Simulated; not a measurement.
# Sr2C2I2, r2SCAN: a self-consistent calculation at fixed positions

Program: an electronic-structure code (development build), plane waves with its own PAW datasets. The cell is a known structure type with other elements put in, at an estimated volume. It was generated, and needn't be a real material.

## Input

Lengths are in Å, energies in eV and positions fractional. Keys for the starting density, mixing and convergence are left out.

```yaml
crystal:
  lattice:
    - [4.369129, 0.0, 0.0]
    - [0.0, 4.369129, 0.0]
    - [0.0, 0.0, 8.446382]
  atoms:
    - { symbol: Sr, position: [0.0, 0.5, 0.2] }
    - { symbol: Sr, position: [0.5, 0.0, 0.8] }
    - { symbol: C, position: [0.0, 0.0, 0.0] }
    - { symbol: C, position: [0.5, 0.5, 0.0] }
    - { symbol: I, position: [0.0, 0.5, 0.7] }
    - { symbol: I, position: [0.5, 0.0, 0.3] }
kpoints:
  mp_grid: { grid: [4, 4, 2], shift: [0.0, 0.0, 0.0] }
magnetization:
  spin_polarized: false
scf:
  occupations: { method: fermi_dirac }
  lower_state_search: "off"
hamiltonian:
  pseudopotentials: { kind: paw }
  xc: r2scan
basis:
  ecutwfc: 500
```

## Result

- Free energy: -22665.6950 eV per cell, -3777.6158 eV per atom (its zero depends on the PAW datasets)
- Energy extrapolated to zero smearing: -22665.5772 eV per cell
- Valence electrons: 62
- k-points at the start of the run: 12
- Spin: not polarised

Electrons near each atom are the smooth valence density's integral over a sphere (radii in Å: Sr 1.40, C 1.06, I 1.40). The spheres may overlap, only waves up to 11 Å⁻¹ are summed, and the values aren't ionic charges.

| Atom | Electrons |
|---|---|
| Sr 1 | 8.09 |
| Sr 2 | 8.09 |
| C 3 | 3.17 |
| C 4 | 3.17 |
| I 5 | 15.16 |
| I 6 | 15.16 |

Long-wave Fourier components of the smooth valence density, as its integral over the cell times exp(-iG·r), in electrons:

| h k l | d, Å | Re | Im |
|---|---|---|---|
| 0 0 1 | 8.446 | 3.30 | 0.00 |
| 0 0 2 | 4.223 | -24.9 | 0.00 |
| 0 1 1 | 3.881 | 0.00 | -11.9 |
| 0 1 -1 | 3.881 | 0.00 | 11.9 |
| 1 0 1 | 3.881 | 0.00 | 11.9 |
| 1 0 -1 | 3.881 | 0.00 | -11.9 |
| 1 1 0 | 3.089 | -25.6 | 0.00 |
| 1 -1 0 | 3.089 | -25.6 | 0.00 |
| 0 1 2 | 3.037 | 0.00 | 17.6 |
| 0 1 -2 | 3.037 | 0.00 | -17.6 |
| 1 0 2 | 3.037 | 0.00 | -17.6 |
| 1 0 -2 | 3.037 | 0.00 | 17.6 |
| 1 1 1 | 2.901 | 7.63 | 0.00 |
| 1 1 -1 | 2.901 | 7.63 | 0.00 |

This state isn't known to be the ground state.
